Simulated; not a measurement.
# Si2Au2Nb, r2SCAN: a self-consistent calculation at fixed positions

Program: an electronic-structure code (development build), plane waves with its own PAW datasets. The cell is a known structure type with other elements put in, at an estimated volume. It was generated, and needn't be a real material.

## Input

Lengths are in Å, energies in eV and positions fractional. Keys for the starting density, mixing and convergence are left out.

```yaml
crystal:
  lattice:
    - [0.0, 4.10573009, 0.0]
    - [4.10573009, 0.0, 0.0]
    - [2.05286454, 2.05286454, -4.94551679]
  atoms:
    - { symbol: Si, position: [0.375, 0.375, 0.25] }
    - { symbol: Si, position: [0.625, 0.625, 0.75] }
    - { symbol: Au, position: [0.75, 0.25, 0.5] }
    - { symbol: Au, position: [0.25, 0.75, 0.5] }
    - { symbol: Nb, position: [0.0, 0.0, 0.0] }
kpoints:
  mp_grid: { grid: [5, 5, 4], shift: [0.0, 0.0, 0.0] }
magnetization:
  spin_polarized: false
scf:
  occupations: { method: fermi_dirac }
  lower_state_search: "off"
hamiltonian:
  pseudopotentials: { kind: paw }
  xc: r2scan
basis:
  ecutwfc: 500
```

## Result

- Free energy: -32167.0206 eV per cell, -6433.4041 eV per atom (its zero depends on the PAW datasets)
- Energy extrapolated to zero smearing: -32166.9746 eV per cell
- Valence electrons: 59
- k-points at the start of the run: 33
- Spin: not polarised

Electrons near each atom are the smooth valence density's integral over a sphere (radii in Å: Si 1.40, Au 1.40, Nb 1.40). The spheres may overlap, only waves up to 11 Å⁻¹ are summed, and the values aren't ionic charges.

| Atom | Electrons |
|---|---|
| Si 1 | 3.87 |
| Si 2 | 3.87 |
| Au 3 | 18.33 |
| Au 4 | 18.33 |
| Nb 5 | 10.98 |

Long-wave Fourier components of the smooth valence density, as its integral over the cell times exp(-iG·r), in electrons:

| h k l | d, Å | Re | Im |
|---|---|---|---|
| 0 0 1 | 4.946 | -21.4 | 0.00 |
| 0 1 1 | 3.792 | 5.84 | 0.00 |
| 1 0 1 | 3.792 | 5.84 | 0.00 |
| 0 1 0 | 3.792 | 5.84 | 0.00 |
| 1 0 0 | 3.792 | 5.84 | 0.00 |
| 1 1 1 | 2.903 | -14.4 | 0.00 |
| 1 -1 0 | 2.903 | -14.4 | 0.00 |
| 0 1 2 | 2.571 | 6.33 | 0.00 |
| 0 1 -1 | 2.571 | 6.33 | 0.00 |
| 1 0 2 | 2.571 | 6.33 | 0.00 |
| 1 0 -1 | 2.571 | 6.33 | 0.00 |
| 1 1 0 | 2.504 | 24.7 | 0.00 |
| 1 1 2 | 2.504 | 24.8 | 0.00 |
| 1 -1 1 | 2.504 | 24.8 | 0.00 |

This state isn't known to be the ground state.
